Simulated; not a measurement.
# Zn8Ce, a composed functional: a self-consistent calculation at fixed positions

Program: an electronic-structure code (development build), plane waves with its own PAW datasets. The system is an isolated atom, molecule or cluster in a periodic box.

## Input

Lengths are in Å, energies in eV and positions fractional. Keys for the starting density, mixing and convergence are left out.

```yaml
crystal:
  lattice:
    - [14.808556, 0.0, 0.0]
    - [0.0, 14.051689, 0.0]
    - [0.0, 0.0, 14.591269]
  atoms:
    - { symbol: Zn, position: [0.582177994, 0.332827721, 0.388002303] }
    - { symbol: Ce, position: [0.50001086, 0.496888617, 0.50891831] }
    - { symbol: Zn, position: [0.422243466, 0.299151875, 0.576654726] }
    - { symbol: Zn, position: [0.450272432, 0.529671773, 0.288089334] }
    - { symbol: Zn, position: [0.283862183, 0.493413187, 0.478496834] }
    - { symbol: Zn, position: [0.716137817, 0.50851065, 0.528105958] }
    - { symbol: Zn, position: [0.55284771, 0.474292175, 0.711910666] }
    - { symbol: Zn, position: [0.577875034, 0.700848125, 0.433105621] }
    - { symbol: Zn, position: [0.4068836, 0.668251558, 0.625665968] }
kpoints:
  mp_grid: { grid: [1, 1, 1], shift: [0.0, 0.0, 0.0] }
magnetization:
  spin_polarized: false
scf:
  occupations: { method: cold, width: 0.1658 }
  lower_state_search: "off"
hamiltonian:
  pseudopotentials: { kind: paw }
  xc: { exchange: rpw86, correlation: pbe }
basis:
  ecutwfc: 420
```

## Result

- Free energy: -33413.7793 eV per cell, -3712.6421 eV per atom (its zero depends on the PAW datasets)
- Energy extrapolated to zero smearing: -33413.7076 eV per cell
- Valence electrons: 108
- k-points at the start of the run: 1
- Spin: not polarised

Electrons near each atom are the smooth valence density's integral over a sphere (radii in Å: Zn 1.40, Ce 1.40). The spheres may overlap, only waves up to 11 Å⁻¹ are summed, and the values aren't ionic charges.

| Atom | Electrons |
|---|---|
| Zn 1 | 10.86 |
| Ce 2 | 9.32 |
| Zn 3 | 10.87 |
| Zn 4 | 10.85 |
| Zn 5 | 10.86 |
| Zn 6 | 10.86 |
| Zn 7 | 10.88 |
| Zn 8 | 10.85 |
| Zn 9 | 10.86 |

Long-wave Fourier components of the smooth valence density, as its integral over the cell times exp(-iG·r), in electrons:

| h k l | d, Å | Re | Im |
|---|---|---|---|
| 1 0 0 | 14.809 | -79.6 | -0.46 |
| 0 0 1 | 14.591 | -78.7 | 2.53 |
| 0 1 0 | 14.052 | -76.8 | 0.23 |
| 1 0 1 | 10.394 | 56.1 | -1.55 |
| 1 0 -1 | 10.394 | 51.5 | 1.57 |
| 1 1 0 | 10.193 | 53.6 | 0.31 |
| 1 -1 0 | 10.193 | 52.9 | -0.17 |
| 0 1 1 | 10.121 | 53.4 | -1.36 |
| 0 1 -1 | 10.121 | 54.0 | 1.93 |
| 1 1 1 | 8.356 | -26.0 | 0.71 |
| 1 1 -1 | 8.356 | -34.7 | -1.92 |
| 1 -1 1 | 8.356 | -29.6 | 1.18 |
| 1 -1 -1 | 8.356 | -40.3 | -0.03 |
| 2 0 0 | 7.404 | 30.0 | 0.34 |

This state isn't known to be the ground state.
